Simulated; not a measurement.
# F6AgSnNiCr2S4, PBEsol: a self-consistent calculation at fixed positions

Program: an electronic-structure code (development build), plane waves with its own PAW datasets. The cell is a stack of two films. It was generated, and needn't be a real material.

## Input

Lengths are in Å, energies in eV and positions fractional. Keys for the starting density, mixing and convergence are left out.

```yaml
crystal:
  lattice:
    - [6.149569, -0.071566, -0.018932]
    - [-2.356779, -5.083832, 0.103871]
    - [-0.024495, -0.15278, 8.087337]
  atoms:
    - { symbol: F, position: [0.415624, 0.799195, 0.024969] }
    - { symbol: F, position: [0.848478, 0.380578, 0.166298] }
    - { symbol: F, position: [0.256393, 0.254864, 0.25261] }
    - { symbol: F, position: [0.703065, 0.291646, 0.468762] }
    - { symbol: F, position: [0.201371, 0.624273, 0.384109] }
    - { symbol: F, position: [0.808806, 0.865414, 0.312114] }
    - { symbol: Ag, position: [0.659824, 0.597555, 0.085774] }
    - { symbol: Sn, position: [0.025118, 0.280845, 0.316351] }
    - { symbol: Ni, position: [0.65126, 0.117795, 0.771108] }
    - { symbol: Cr, position: [0.117681, 0.329537, 0.650223] }
    - { symbol: Cr, position: [0.161701, 0.879025, 0.869424] }
    - { symbol: S, position: [0.968977, 0.125311, 0.923428] }
    - { symbol: S, position: [0.299636, 0.062406, 0.571279] }
    - { symbol: S, position: [0.849976, 0.491983, 0.694261] }
    - { symbol: S, position: [0.416141, 0.625595, 0.812318] }
kpoints:
  mp_grid: { grid: [3, 4, 3], shift: [0.5, 0.0, 0.5] }
magnetization:
  spin_polarized: false
scf:
  occupations: { method: fermi_dirac, width: 0.0249 }
  lower_state_search: "off"
hamiltonian:
  pseudopotentials: { kind: paw }
  xc: pbesol
basis:
  ecutwfc: 420
```

## Result

- Free energy: -34308.5602 eV per cell, -2287.2373 eV per atom (its zero depends on the PAW datasets)
- Energy extrapolated to zero smearing: -34308.5486 eV per cell
- Valence electrons: 145
- k-points at the start of the run: 19
- Spin: not polarised

Electrons near each atom are the smooth valence density's integral over a sphere (radii in Å: F 0.96, Ag 1.40, Sn 1.40, Ni 1.38, Cr 1.40, S 1.32). The spheres may overlap, only waves up to 11 Å⁻¹ are summed, and the values aren't ionic charges.

| Atom | Electrons |
|---|---|
| F 1 | 6.65 |
| F 2 | 6.80 |
| F 3 | 7.02 |
| F 4 | 6.61 |
| F 5 | 6.72 |
| F 6 | 6.63 |
| Ag 7 | 17.92 |
| Sn 8 | 14.16 |
| Ni 9 | 17.76 |
| Cr 10 | 13.51 |
| Cr 11 | 13.14 |
| S 12 | 5.35 |
| S 13 | 5.11 |
| S 14 | 5.47 |
| S 15 | 5.26 |

Long-wave Fourier components of the smooth valence density, as its integral over the cell times exp(-iG·r), in electrons:

| h k l | d, Å | Re | Im |
|---|---|---|---|
| 0 0 1 | 8.083 | 9.31 | 5.29 |
| 1 0 0 | 5.609 | 10.4 | 6.65 |
| 0 1 0 | 5.108 | -5.77 | -18.0 |
| 1 -1 0 | 4.910 | -9.24 | 12.8 |
| 1 0 1 | 4.630 | -8.51 | 2.27 |
| 1 0 -1 | 4.586 | -21.3 | 17.5 |
| 0 1 1 | 4.394 | 7.42 | 46.9 |
| 1 -1 -1 | 4.248 | 4.80 | 12.6 |
| 0 1 -1 | 4.246 | -2.28 | 4.83 |
| 1 -1 1 | 4.146 | 13.8 | -32.1 |
| 0 0 2 | 4.041 | -20.9 | 4.99 |
| 1 0 2 | 3.295 | 1.51 | 7.38 |
| 1 0 -2 | 3.263 | -23.7 | -13.0 |
| 0 1 2 | 3.229 | -13.8 | 45.9 |

This state isn't known to be the ground state.
